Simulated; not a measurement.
# Hf2Ru6Cl4Au4, PBEsol: a self-consistent calculation at fixed positions

Program: an electronic-structure code (development build), plane waves with its own PAW datasets. The cell is a stack of two films. It was generated, and needn't be a real material.

## Input

Lengths are in Å, energies in eV and positions fractional. Keys for the starting density, mixing and convergence are left out.

```yaml
crystal:
  lattice:
    - [4.025763, 0.023421, 0.002002]
    - [0.023421, 4.088674, -0.004758]
    - [0.010188, -0.024212, 20.41729]
  atoms:
    - { symbol: Hf, position: [0.55005, 0.375624, 0.04845] }
    - { symbol: Hf, position: [0.563254, 0.415831, 0.232103] }
    - { symbol: Ru, position: [0.038603, 0.891941, 0.046702] }
    - { symbol: Ru, position: [0.05423, 0.900989, 0.228948] }
    - { symbol: Ru, position: [0.567967, 0.892965, 0.134885] }
    - { symbol: Ru, position: [0.567114, 0.904623, 0.321053] }
    - { symbol: Ru, position: [0.057346, 0.397443, 0.137306] }
    - { symbol: Ru, position: [0.069847, 0.398659, 0.319557] }
    - { symbol: Cl, position: [0.383876, 0.09598, 0.538293] }
    - { symbol: Cl, position: [0.371547, 0.099957, 0.83372] }
    - { symbol: Cl, position: [0.887493, 0.609406, 0.651196] }
    - { symbol: Cl, position: [0.875223, 0.599516, 0.94368] }
    - { symbol: Au, position: [0.136558, 0.841332, 0.447807] }
    - { symbol: Au, position: [0.638252, 0.872177, 0.739372] }
    - { symbol: Au, position: [0.629236, 0.354149, 0.443251] }
    - { symbol: Au, position: [0.125639, 0.340911, 0.741864] }
kpoints:
  mp_grid: { grid: [5, 5, 1], shift: [0.5, 0.0, 0.5] }
magnetization:
  spin_polarized: false
scf:
  occupations: { method: fermi_dirac }
  lower_state_search: "off"
hamiltonian:
  pseudopotentials: { kind: paw }
  xc: pbesol
basis:
  ecutwfc: 420
```

## Result

- Free energy: -122366.4160 eV per cell, -7647.9010 eV per atom (its zero depends on the PAW datasets)
- Energy extrapolated to zero smearing: -122366.2174 eV per cell
- Valence electrons: 252
- k-points at the start of the run: 13
- Spin: not polarised

Electrons near each atom are the smooth valence density's integral over a sphere (radii in Å: Hf 1.40, Ru 1.40, Cl 1.28, Au 1.40). The spheres may overlap, only waves up to 11 Å⁻¹ are summed, and the values aren't ionic charges.

| Atom | Electrons |
|---|---|
| Hf 1 | 24.12 |
| Hf 2 | 24.30 |
| Ru 3 | 15.17 |
| Ru 4 | 15.22 |
| Ru 5 | 15.30 |
| Ru 6 | 14.98 |
| Ru 7 | 15.29 |
| Ru 8 | 15.00 |
| Cl 9 | 6.22 |
| Cl 10 | 6.24 |
| Cl 11 | 6.25 |
| Cl 12 | 6.15 |
| Au 13 | 17.77 |
| Au 14 | 17.90 |
| Au 15 | 17.73 |
| Au 16 | 17.90 |

Long-wave Fourier components of the smooth valence density, as its integral over the cell times exp(-iG·r), in electrons:

| h k l | d, Å | Re | Im |
|---|---|---|---|
| 0 0 1 | 20.417 | 13.5 | -65.4 |
| 0 0 2 | 10.209 | -32.0 | -19.5 |
| 0 0 3 | 6.806 | 0.26 | -54.7 |
| 0 0 4 | 5.104 | 47.3 | 2.49 |
| 0 1 0 | 4.088 | -11.7 | -11.1 |
| 0 0 5 | 4.083 | -14.0 | -24.1 |
| 1 0 0 | 4.026 | -14.6 | 8.13 |
| 0 1 -1 | 4.011 | -4.16 | -17.4 |
| 0 1 1 | 4.007 | -13.0 | 7.21 |
| 1 0 1 | 3.950 | 0.26 | 18.5 |
| 1 0 -1 | 3.949 | -9.16 | -4.17 |
| 0 1 -2 | 3.799 | 2.98 | -4.59 |
| 0 1 2 | 3.792 | -0.50 | 6.92 |
| 1 0 2 | 3.746 | 5.63 | 0.90 |

This state isn't known to be the ground state.
